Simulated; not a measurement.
# Cu2O2Cl2, a composed functional: a self-consistent calculation at fixed positions

Program: an electronic-structure code (development build), plane waves with its own PAW datasets. The cell is a known structure type with other elements put in, at an estimated volume. It was generated, and needn't be a real material.

## Input

Lengths are in Å, energies in eV and positions fractional. Keys for the starting density, mixing and convergence are left out.

```yaml
crystal:
  lattice:
    - [3.56836, 0.0, 0.0]
    - [0.0, 3.558502, 0.0]
    - [0.0, 0.0, 7.560585]
  atoms:
    - { symbol: Cu, position: [0.0, 0.5, 0.07], spin: 1.0 }
    - { symbol: Cu, position: [0.5, 0.0, 0.93], spin: -1.0 }
    - { symbol: O, position: [0.0, 0.0, 0.94] }
    - { symbol: O, position: [0.5, 0.5, 0.06] }
    - { symbol: Cl, position: [0.0, 0.0, 0.3] }
    - { symbol: Cl, position: [0.5, 0.5, 0.7] }
kpoints:
  mp_grid: { grid: [5, 5, 3], shift: [0, 0, 0] }
magnetization:
  spin_polarized: true
scf:
  occupations: { method: methfessel_paxton, width: 0.2562 }
hamiltonian:
  pseudopotentials: { kind: paw }
  xc:
    exchange: hjs_pbesol
    correlation: pbesol
    exx: { coeff: 0.27, omega: 0.26 }
basis:
  ecutwfc: 420
```

## Result

- Free energy: -16453.3295 eV per cell, -2742.2216 eV per atom (its zero depends on the PAW datasets)
- Energy extrapolated to zero smearing: -16453.3280 eV per cell
- Valence electrons: 64
- k-points at the start of the run: 18
- Spin: collinear
- Total spin moment of the cell: about 4.0 μB

Electrons near each atom are the smooth valence density's integral over a sphere (radii in Å: Cu 1.40, O 0.95, Cl 1.28). The spheres may overlap, only waves up to 11 Å⁻¹ are summed, and the values aren't ionic charges. The spin moments are the program's own, from other spheres that don't overlap.

| Atom | Electrons | Spin moment, μB |
|---|---|---|
| Cu 1 | 19.58 | 0.86 |
| Cu 2 | 19.58 | 0.86 |
| O 3 | 5.75 | 0.60 |
| O 4 | 5.75 | 0.60 |
| Cl 5 | 6.08 | 0.44 |
| Cl 6 | 6.08 | 0.44 |

Long-wave Fourier components of the smooth valence density, as its integral over the cell times exp(-iG·r), in electrons:

| h k l | d, Å | Re | Im |
|---|---|---|---|
| 0 0 1 | 7.561 | 39.2 | 0.00 |
| 0 0 2 | 3.780 | 19.8 | 0.00 |
| 1 0 1 | 3.227 | 0.00 | -16.4 |
| 1 0 -1 | 3.227 | 0.00 | 16.4 |
| 0 1 1 | 3.220 | 0.00 | 8.75 |
| 0 1 -1 | 3.220 | 0.00 | -8.75 |
| 1 0 2 | 2.595 | 0.00 | -12.2 |
| 1 0 -2 | 2.595 | 0.00 | 12.2 |
| 0 1 2 | 2.591 | 0.00 | 29.3 |
| 0 1 -2 | 2.591 | 0.00 | -29.3 |
| 0 0 3 | 2.520 | 14.1 | 0.00 |
| 1 1 0 | 2.520 | -13.7 | 0.00 |
| 1 -1 0 | 2.520 | -13.7 | 0.00 |
| 1 1 1 | 2.390 | -17.7 | 0.00 |

This state isn't known to be the ground state.
